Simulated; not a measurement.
# Mn2Ge2Pr, r2SCAN: a self-consistent calculation at fixed positions

Program: an electronic-structure code (development build), plane waves with its own PAW datasets. The cell is a known structure type with other elements put in, at an estimated volume. It was generated, and needn't be a real material.

## Input

Lengths are in Å, energies in eV and positions fractional. Keys for the starting density, mixing and convergence are left out.

```yaml
crystal:
  lattice:
    - [0.0, 4.118672, 0.0]
    - [4.118672, 0.0, 0.0]
    - [2.059336, 2.059336, -5.301436]
  atoms:
    - { symbol: Mn, position: [0.75, 0.25, 0.5] }
    - { symbol: Mn, position: [0.25, 0.75, 0.5] }
    - { symbol: Ge, position: [0.372, 0.372, 0.256] }
    - { symbol: Ge, position: [0.628, 0.628, 0.744] }
    - { symbol: Pr, position: [0.0, 0.0, 0.0] }
kpoints:
  mp_grid: { grid: [5, 5, 4], shift: [0.0, 0.0, 0.0] }
magnetization:
  spin_polarized: false
scf:
  occupations: { method: fermi_dirac, width: 0.0248 }
  lower_state_search: standard
hamiltonian:
  pseudopotentials: { kind: paw }
  xc: r2scan
basis:
  ecutwfc: 500
```

## Result

- Free energy: -23361.6433 eV per cell, -4672.3287 eV per atom (its zero depends on the PAW datasets)
- Energy extrapolated to zero smearing: -23361.6246 eV per cell
- Valence electrons: 71
- k-points at the start of the run: 33
- Spin: not polarised

Electrons near each atom are the smooth valence density's integral over a sphere (radii in Å: Mn 1.40, Ge 1.40, Pr 1.40). The spheres may overlap, only waves up to 11 Å⁻¹ are summed, and the values aren't ionic charges.

| Atom | Electrons |
|---|---|
| Mn 1 | 14.60 |
| Mn 2 | 14.60 |
| Ge 3 | 13.28 |
| Ge 4 | 13.28 |
| Pr 5 | 10.41 |

Long-wave Fourier components of the smooth valence density, as its integral over the cell times exp(-iG·r), in electrons:

| h k l | d, Å | Re | Im |
|---|---|---|---|
| 0 0 1 | 5.301 | -17.9 | 0.00 |
| 0 1 0 | 3.839 | -7.75 | 0.00 |
| 0 1 1 | 3.839 | -7.75 | 0.00 |
| 1 0 0 | 3.839 | -7.75 | 0.00 |
| 1 0 1 | 3.839 | -7.75 | 0.00 |
| 1 1 1 | 2.912 | 3.93 | 0.00 |
| 1 -1 0 | 2.912 | 3.93 | 0.00 |
| 0 1 2 | 2.682 | 18.1 | 0.00 |
| 0 1 -1 | 2.682 | 18.1 | 0.00 |
| 1 0 2 | 2.682 | 18.1 | 0.00 |
| 1 0 -1 | 2.682 | 18.1 | 0.00 |
| 0 0 2 | 2.651 | 5.54 | 0.00 |
| 1 1 0 | 2.553 | 22.1 | 0.00 |
| 1 1 2 | 2.553 | 22.1 | 0.00 |

This state isn't known to be the ground state.
